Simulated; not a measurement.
# InLi8O6, PBE: a self-consistent calculation at fixed positions

Program: an electronic-structure code (development build), plane waves with its own PAW datasets. The cell is a known structure type with other elements put in, at an estimated volume. It was generated, and needn't be a real material.

## Input

Lengths are in Å, energies in eV and positions fractional. Keys for the starting density, mixing and convergence are left out.

```yaml
crystal:
  lattice:
    - [2.749189, 4.761733, 0.0]
    - [-2.749189, 4.761733, 0.0]
    - [0.0, -3.174488, 5.121019]
  atoms:
    - { symbol: In, position: [0.0, 0.0, 0.0] }
    - { symbol: Li, position: [0.44, 0.11, 0.33] }
    - { symbol: Li, position: [0.78, 0.44, 0.33] }
    - { symbol: Li, position: [0.11, 0.78, 0.33] }
    - { symbol: Li, position: [0.56, 0.89, 0.67] }
    - { symbol: Li, position: [0.22, 0.56, 0.67] }
    - { symbol: Li, position: [0.89, 0.22, 0.67] }
    - { symbol: Li, position: [0.33, 0.33, 0.99] }
    - { symbol: Li, position: [0.67, 0.67, 0.01] }
    - { symbol: O, position: [0.393, 0.773, 0.249] }
    - { symbol: O, position: [0.083, 0.393, 0.249] }
    - { symbol: O, position: [0.773, 0.083, 0.249] }
    - { symbol: O, position: [0.607, 0.227, 0.751] }
    - { symbol: O, position: [0.917, 0.607, 0.751] }
    - { symbol: O, position: [0.227, 0.917, 0.751] }
kpoints:
  mp_grid: { grid: [4, 4, 4], shift: [0.0, 0.0, 0.0] }
magnetization:
  spin_polarized: false
scf:
  occupations: { method: fermi_dirac }
  lower_state_search: "off"
hamiltonian:
  pseudopotentials: { kind: paw }
  xc: pbe
basis:
  ecutwfc: 420
```

## Result

- Free energy: -10649.4908 eV per cell, -709.9661 eV per atom (its zero depends on the PAW datasets)
- Energy extrapolated to zero smearing: -10649.3741 eV per cell
- Valence electrons: 73
- k-points at the start of the run: 14
- Spin: not polarised

Electrons near each atom are the smooth valence density's integral over a sphere (radii in Å: In 1.40, Li 1.40, O 0.95). The spheres may overlap, only waves up to 11 Å⁻¹ are summed, and the values aren't ionic charges.

| Atom | Electrons |
|---|---|
| In 1 | 12.00 |
| Li 2 | 4.23 |
| Li 3 | 4.23 |
| Li 4 | 4.23 |
| Li 5 | 4.23 |
| Li 6 | 4.23 |
| Li 7 | 4.23 |
| Li 8 | 2.93 |
| Li 9 | 2.93 |
| O 10 | 5.69 |
| O 11 | 5.69 |
| O 12 | 5.69 |
| O 13 | 5.69 |
| O 14 | 5.69 |
| O 15 | 5.69 |

Long-wave Fourier components of the smooth valence density, as its integral over the cell times exp(-iG·r), in electrons:

| h k l | d, Å | Re | Im |
|---|---|---|---|
| 0 0 1 | 5.121 | 8.34 | 0.00 |
| 0 1 0 | 4.548 | 10.3 | 0.00 |
| 1 1 -1 | 4.548 | 10.3 | 0.00 |
| 1 0 0 | 4.548 | 10.3 | 0.00 |
| 0 1 -1 | 4.047 | 8.33 | 0.00 |
| 1 0 -1 | 4.047 | 8.33 | 0.00 |
| 1 1 0 | 4.047 | 8.33 | 0.00 |
| 1 1 -2 | 2.990 | 4.54 | 0.00 |
| 0 1 1 | 2.990 | 4.54 | 0.00 |
| 1 0 1 | 2.990 | 4.54 | 0.00 |
| 1 2 -1 | 2.749 | -7.46 | 0.00 |
| 1 -1 0 | 2.749 | -7.46 | 0.00 |
| 2 1 -1 | 2.749 | -7.46 | 0.00 |
| 0 1 -2 | 2.582 | 2.53 | 0.00 |

This state isn't known to be the ground state.
